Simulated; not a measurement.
# Mg7S7, a composed functional: a self-consistent calculation at fixed positions

Program: an electronic-structure code (development build), plane waves with its own PAW datasets. The cell is a slab in vacuum. It was generated, and needn't be a real material.

## Input

Lengths are in Å, energies in eV and positions fractional. Keys for the starting density, mixing and convergence are left out.

```yaml
crystal:
  lattice:
    - [3.690224, 0.0, 0.0]
    - [1.780528, 3.344097, 0.0]
    - [0.0, 0.0, 35.53419609]
  atoms:
    - { symbol: Mg, position: [0.041341, 0.100938, 0.2392062] }
    - { symbol: Mg, position: [0.341254, 0.426643, 0.32041974] }
    - { symbol: Mg, position: [0.625313, 0.792062, 0.40209168] }
    - { symbol: Mg, position: [0.887302, 0.151156, 0.48395587] }
    - { symbol: Mg, position: [0.188481, 0.477926, 0.56452766] }
    - { symbol: Mg, position: [0.445908, 0.83245, 0.64336291] }
    - { symbol: Mg, position: [0.697575, 0.180973, 0.72374156] }
    - { symbol: S, position: [0.711529, 0.754213, 0.2804516] }
    - { symbol: S, position: [0.998111, 0.099144, 0.36170342] }
    - { symbol: S, position: [0.275738, 0.45052, 0.44156404] }
    - { symbol: S, position: [0.535898, 0.821356, 0.52300812] }
    - { symbol: S, position: [0.78679, 0.145576, 0.60291947] }
    - { symbol: S, position: [0.078785, 0.491398, 0.6820084] }
    - { symbol: S, position: [0.328905, 0.897708, 0.7607938] }
kpoints:
  mp_grid: { grid: [6, 5, 1], shift: [0.0, 0.5, 0.0] }
magnetization:
  spin_polarized: false
scf:
  occupations: { method: fermi_dirac, width: 0.0393 }
  lower_state_search: "off"
hamiltonian:
  pseudopotentials: { kind: paw }
  xc: { exchange: { slater: 0.45, b88: 0.55 }, correlation: pbe }
efield:
  axis: 3
  dipole_correction: true
basis:
  ecutwfc: 420
```

## Result

- Free energy: -19554.4142 eV per cell, -1396.7439 eV per atom (its zero depends on the PAW datasets)
- Energy extrapolated to zero smearing: -19554.3992 eV per cell
- Valence electrons: 112
- k-points at the start of the run: 16
- Spin: not polarised

Electrons near each atom are the smooth valence density's integral over a sphere (radii in Å: Mg 1.40, S 1.32). The spheres may overlap, only waves up to 11 Å⁻¹ are summed, and the values aren't ionic charges.

| Atom | Electrons |
|---|---|
| Mg 1 | 8.76 |
| Mg 2 | 8.99 |
| Mg 3 | 9.02 |
| Mg 4 | 9.00 |
| Mg 5 | 9.04 |
| Mg 6 | 9.04 |
| Mg 7 | 9.08 |
| S 8 | 5.41 |
| S 9 | 5.42 |
| S 10 | 5.42 |
| S 11 | 5.43 |
| S 12 | 5.44 |
| S 13 | 5.40 |
| S 14 | 5.10 |

Long-wave Fourier components of the smooth valence density, as its integral over the cell times exp(-iG·r), in electrons:

| h k l | d, Å | Re | Im |
|---|---|---|---|
| 0 0 1 | 35.534 | -61.9 | -0.83 |
| 0 0 2 | 17.767 | -12.3 | -1.38 |
| 0 0 3 | 11.845 | 17.4 | 1.52 |
| 0 0 4 | 8.883 | 10.8 | 1.40 |
| 0 0 5 | 7.107 | -6.35 | -0.73 |
| 0 0 6 | 5.922 | -9.76 | -2.31 |
| 0 0 7 | 5.076 | 1.68 | -0.02 |
| 0 0 8 | 4.442 | 8.01 | 3.41 |
| 0 0 9 | 3.948 | 0.70 | 1.96 |
| 0 0 10 | 3.553 | -4.92 | -6.31 |
| 0 1 0 | 3.344 | 7.25 | -5.44 |
| 0 1 1 | 3.329 | -0.03 | 1.80 |
| 0 1 -1 | 3.329 | 2.02 | -1.39 |
| 0 1 2 | 3.286 | -7.73 | 2.53 |

This state isn't known to be the ground state.
